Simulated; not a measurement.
# Se4In2Ag2, PBE: a self-consistent calculation at fixed positions

Program: an electronic-structure code (development build), plane waves with its own PAW datasets. The cell is a known structure type with other elements put in, at an estimated volume. It was generated, and needn't be a real material.

## Input

Lengths are in Å, energies in eV and positions fractional. Keys for the starting density, mixing and convergence are left out.

```yaml
crystal:
  lattice:
    - [0.0, 6.152514, 0.0]
    - [6.152514, 0.0, 0.0]
    - [3.076257, 3.076257, -6.0315]
  atoms:
    - { symbol: Se, position: [0.375, 0.375, 0.75] }
    - { symbol: Se, position: [0.625, 0.125, 0.25] }
    - { symbol: Se, position: [0.875, 0.875, 0.75] }
    - { symbol: Se, position: [0.125, 0.625, 0.25] }
    - { symbol: In, position: [0.5, 0.5, 0.0] }
    - { symbol: In, position: [0.25, 0.75, 0.5] }
    - { symbol: Ag, position: [0.0, 0.0, 0.0] }
    - { symbol: Ag, position: [0.75, 0.25, 0.5] }
kpoints:
  mp_grid: { grid: [4, 4, 3], shift: [0.0, 0.0, 0.0] }
magnetization:
  spin_polarized: false
scf:
  occupations: { method: fermi_dirac, width: 0.078 }
  lower_state_search: "off"
hamiltonian:
  pseudopotentials: { kind: paw }
  xc: pbe
basis:
  ecutwfc: 420
```

## Result

- Free energy: -48256.4864 eV per cell, -6032.0608 eV per atom (its zero depends on the PAW datasets)
- Energy extrapolated to zero smearing: -48256.4807 eV per cell
- Valence electrons: 128
- k-points at the start of the run: 17
- Spin: not polarised

Electrons near each atom are the smooth valence density's integral over a sphere (radii in Å: Se 1.40, In 1.40, Ag 1.40). The spheres may overlap, only waves up to 11 Å⁻¹ are summed, and the values aren't ionic charges.

| Atom | Electrons |
|---|---|
| Se 1 | 15.04 |
| Se 2 | 15.04 |
| Se 3 | 15.04 |
| Se 4 | 15.04 |
| In 5 | 11.44 |
| In 6 | 11.44 |
| Ag 7 | 18.06 |
| Ag 8 | 18.06 |

Long-wave Fourier components of the smooth valence density, as its integral over the cell times exp(-iG·r), in electrons:

| h k l | d, Å | Re | Im |
|---|---|---|---|
| 0 1 0 | 5.481 | 5.98 | -5.98 |
| 0 1 1 | 5.481 | 5.98 | 5.98 |
| 1 0 0 | 5.481 | 5.98 | 5.98 |
| 1 0 1 | 5.481 | 5.98 | -5.98 |
| 1 1 0 | 3.528 | 45.0 | 47.9 |
| 1 1 2 | 3.528 | 45.0 | -47.9 |
| 1 -1 1 | 3.528 | 45.0 | 47.9 |
| 1 -1 -1 | 3.528 | 45.0 | -47.9 |
| 0 1 2 | 3.366 | 5.48 | -5.48 |
| 0 1 -1 | 3.366 | 5.48 | 5.48 |
| 1 0 2 | 3.366 | 5.48 | 5.48 |
| 1 0 -1 | 3.366 | 5.48 | -5.48 |
| 0 2 1 | 3.076 | -3.09 | 0.00 |
| 2 0 1 | 3.076 | -3.09 | 0.00 |

This state isn't known to be the ground state.
